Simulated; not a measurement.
# MnK2TeO6, LDA +U: a self-consistent calculation at fixed positions

Program: an electronic-structure code (development build), plane waves with its own PAW datasets. The cell is a known structure type with other elements put in, then strained and with its atoms displaced. It was generated, and needn't be a real material.

## Input

Lengths are in Å, energies in eV and positions fractional. Keys for the starting density, mixing and convergence are left out.

```yaml
crystal:
  lattice:
    - [2.858398, 1.747226, 4.443779]
    - [-2.954207, 1.650704, 4.536606]
    - [-0.131495, -3.286499, 4.450779]
  atoms:
    - { symbol: Mn, position: [0.976046, 0.038593, 0.971132] }
    - { symbol: K, position: [0.261242, 0.230208, 0.242755] }
    - { symbol: K, position: [0.755373, 0.747152, 0.754214] }
    - { symbol: Te, position: [0.523997, 0.543411, 0.45164] }
    - { symbol: O, position: [0.747626, 0.735951, 0.214865] }
    - { symbol: O, position: [0.2809, 0.718043, 0.733278] }
    - { symbol: O, position: [0.752136, 0.260994, 0.721904] }
    - { symbol: O, position: [0.726422, 0.238671, 0.283996] }
    - { symbol: O, position: [0.310823, 0.231298, 0.713342] }
    - { symbol: O, position: [0.235014, 0.742896, 0.289783] }
kpoints:
  mp_grid: { grid: [4, 4, 4], shift: [0.5, 0.0, 0.5] }
magnetization:
  spin_polarized: true
scf:
  occupations: { method: fermi_dirac }
hamiltonian:
  pseudopotentials: { kind: paw }
  xc: lda
  hubbard:
    projectors: all-electron-ortho-atomic
    sites: [{ species: Mn, l: d, u_eff: 2.46 }]
    double_counting: amf
basis:
  ecutwfc: 420
```

## Result

- Free energy: -16988.7404 eV per cell, -1698.8740 eV per atom (its zero depends on the PAW datasets)
- Energy extrapolated to zero smearing: -16988.6710 eV per cell
- Valence electrons: 85
- k-points at the start of the run: 32
- Spin: collinear
- Total spin moment of the cell: about 3.1 μB

Electrons near each atom are the smooth valence density's integral over a sphere (radii in Å: Mn 1.40, K 1.40, Te 1.40, O 0.95). The spheres may overlap, only waves up to 11 Å⁻¹ are summed, and the values aren't ionic charges. The spin moments are the program's own, from other spheres that don't overlap.

| Atom | Electrons | Spin moment, μB |
|---|---|---|
| Mn 1 | 14.32 | 2.73 |
| K 2 | 7.92 | 0.00 |
| K 3 | 7.94 | 0.00 |
| Te 4 | 15.82 | 0.01 |
| O 5 | 5.88 | 0.03 |
| O 6 | 5.64 | -0.04 |
| O 7 | 5.68 | 0.12 |
| O 8 | 5.60 | -0.04 |
| O 9 | 5.49 | -0.22 |
| O 10 | 5.73 | 0.00 |

Eigenvalues of the Hubbard occupation matrices (spin up; spin down):

- Mn 1 3d: 0.46 0.75 0.99 0.99 0.99; 0.12 0.19 0.19 0.21 0.28

Long-wave Fourier components of the smooth valence density, as its integral over the cell times exp(-iG·r), in electrons:

| h k l | d, Å | Re | Im |
|---|---|---|---|
| 1 0 0 | 4.730 | -3.35 | 4.06 |
| 0 1 0 | 4.697 | -0.06 | 0.33 |
| 0 0 1 | 4.646 | -2.91 | -1.22 |
| 1 1 1 | 4.475 | -4.09 | 2.14 |
| 0 1 1 | 4.098 | 20.3 | 0.60 |
| 1 1 0 | 4.034 | 19.6 | -3.64 |
| 1 0 1 | 3.913 | 19.4 | 5.61 |
| 1 0 -1 | 2.926 | 20.0 | -1.01 |
| 1 -1 0 | 2.904 | 18.7 | 2.28 |
| 0 1 -1 | 2.842 | 17.3 | -5.86 |
| 1 2 1 | 2.826 | 19.1 | -7.89 |
| 2 1 1 | 2.776 | 19.0 | 0.12 |
| 1 1 2 | 2.762 | 18.4 | 7.90 |
| 1 -1 -1 | 2.511 | 5.27 | 3.92 |

This state isn't known to be the ground state.
